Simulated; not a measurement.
# La4Se3O4, r2SCAN: a self-consistent calculation at fixed positions

Program: an electronic-structure code (development build), plane waves with its own PAW datasets. The cell matches entry 4305043 of the Crystallography Open Database, at 1.017 times its volume per atom.

## Input

Lengths are in Å, energies in eV and positions fractional. Keys for the starting density, mixing and convergence are left out.

```yaml
crystal:
  lattice:
    - [-8.627375, 0.0, 0.0]
    - [0.0, -4.117296, 0.0]
    - [0.0, 2.058648, 6.619259]
  atoms:
    - { symbol: La, position: [0.0, 1.0e-05, 2.0e-05] }
    - { symbol: La, position: [0.5, 0.01807, 0.03614] }
    - { symbol: La, position: [0.76359, 0.6856, 0.3712] }
    - { symbol: La, position: [0.23641, 0.6856, 0.3712] }
    - { symbol: Se, position: [0.6431, 0.35729, 0.71458] }
    - { symbol: Se, position: [0.3569, 0.35729, 0.71458] }
    - { symbol: Se, position: [0.0, 0.31153, 0.62306] }
    - { symbol: O, position: [0.7562, 0.0897, 0.1794] }
    - { symbol: O, position: [0.2438, 0.0897, 0.1794] }
    - { symbol: O, position: [0.0, 0.5871, 0.1742] }
    - { symbol: O, position: [0.5, 0.6169, 0.2338] }
kpoints:
  mp_grid: { grid: [2, 5, 3], shift: [0.0, 0.5, 0.0] }
magnetization:
  spin_polarized: false
scf:
  occupations: { method: gaussian, width: 0.2815 }
  lower_state_search: "off"
hamiltonian:
  pseudopotentials: { kind: paw }
  xc: r2scan
basis:
  ecutwfc: 500
```

## Result

- Free energy: -43791.3394 eV per cell, -3981.0309 eV per atom (its zero depends on the PAW datasets)
- Energy extrapolated to zero smearing: -43791.3394 eV per cell
- Valence electrons: 116
- k-points at the start of the run: 16
- Spin: not polarised

Electrons near each atom are the smooth valence density's integral over a sphere (radii in Å: La 1.40, Se 1.40, O 0.95). The spheres may overlap, only waves up to 11 Å⁻¹ are summed, and the values aren't ionic charges.

| Atom | Electrons |
|---|---|
| La 1 | 8.20 |
| La 2 | 8.22 |
| La 3 | 8.19 |
| La 4 | 8.19 |
| Se 5 | 15.06 |
| Se 6 | 15.06 |
| Se 7 | 15.09 |
| O 8 | 5.72 |
| O 9 | 5.72 |
| O 10 | 5.74 |
| O 11 | 5.70 |

Long-wave Fourier components of the smooth valence density, as its integral over the cell times exp(-iG·r), in electrons:

| h k l | d, Å | Re | Im |
|---|---|---|---|
| 1 0 0 | 8.627 | -1.60 | 0.00 |
| 0 0 1 | 6.619 | -3.74 | 3.20 |
| 1 0 1 | 5.252 | -4.77 | -6.19 |
| 1 0 -1 | 5.252 | -4.77 | 6.19 |
| 2 0 0 | 4.314 | 7.53 | 0.00 |
| 0 1 0 | 3.932 | -13.1 | -20.9 |
| 0 1 -1 | 3.932 | -13.1 | 20.9 |
| 2 0 1 | 3.614 | 8.52 | 9.08 |
| 2 0 -1 | 3.614 | 8.52 | -9.08 |
| 1 1 0 | 3.578 | 4.22 | 0.87 |
| 1 1 -1 | 3.578 | 4.22 | -0.87 |
| 1 -1 0 | 3.578 | 4.22 | -0.87 |
| 1 -1 1 | 3.578 | 4.22 | 0.87 |
| 0 0 2 | 3.310 | -25.8 | -26.8 |

This state isn't known to be the ground state.
